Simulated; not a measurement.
# MgZnAg2, PBE: a self-consistent calculation at fixed positions

Program: an electronic-structure code (development build), plane waves with its own PAW datasets. The cell is strained, with displaced atoms. It was generated, and needn't be a real material.

## Input

Lengths are in Å, energies in eV and positions fractional. Keys for the starting density, mixing and convergence are left out.

```yaml
crystal:
  lattice:
    - [0.061199, 3.231237, 3.23419]
    - [3.175573, 0.087654, 3.207734]
    - [3.156942, 3.18615, 0.106285]
  atoms:
    - { symbol: Mg, position: [0.03398, 0.973385, 0.981962] }
    - { symbol: Zn, position: [0.483525, 0.50109, 0.507352] }
    - { symbol: Ag, position: [0.269141, 0.257222, 0.218534] }
    - { symbol: Ag, position: [0.73725, 0.738183, 0.769896] }
kpoints:
  mp_grid: { grid: [5, 5, 5], shift: [0.5, 0.5, 0.5] }
magnetization:
  spin_polarized: false
scf:
  occupations: { method: fermi_dirac }
  lower_state_search: "off"
hamiltonian:
  pseudopotentials: { kind: paw }
  xc: pbe
basis:
  ecutwfc: 420
```

## Result

- Free energy: -20424.3024 eV per cell, -5106.0756 eV per atom (its zero depends on the PAW datasets)
- Energy extrapolated to zero smearing: -20424.2817 eV per cell
- Valence electrons: 60
- k-points at the start of the run: 63
- Spin: not polarised

Electrons near each atom are the smooth valence density's integral over a sphere (radii in Å: Mg 1.40, Zn 1.40, Ag 1.40). The spheres may overlap, only waves up to 11 Å⁻¹ are summed, and the values aren't ionic charges.

| Atom | Electrons |
|---|---|
| Mg 1 | 9.23 |
| Zn 2 | 11.38 |
| Ag 3 | 18.23 |
| Ag 4 | 18.22 |

Long-wave Fourier components of the smooth valence density, as its integral over the cell times exp(-iG·r), in electrons:

| h k l | d, Å | Re | Im |
|---|---|---|---|
| 1 1 1 | 3.742 | -1.66 | 0.05 |
| 1 0 0 | 3.646 | -4.57 | -2.55 |
| 0 1 0 | 3.607 | -3.38 | 1.32 |
| 0 0 1 | 3.579 | 2.94 | 1.46 |
| 1 1 0 | 3.165 | -9.96 | 0.65 |
| 1 0 1 | 3.163 | -10.2 | -0.67 |
| 0 1 1 | 3.135 | -10.3 | 0.25 |
| 2 1 1 | 2.285 | 32.6 | 0.39 |
| 1 2 1 | 2.256 | 32.2 | 2.60 |
| 1 1 2 | 2.241 | 31.8 | 2.40 |
| 1 -1 0 | 2.212 | 31.3 | -2.14 |
| 1 0 -1 | 2.200 | 30.6 | -1.95 |
| 0 1 -1 | 2.192 | 31.1 | 0.20 |
| 2 2 1 | 1.945 | -3.06 | -0.86 |

This state isn't known to be the ground state.
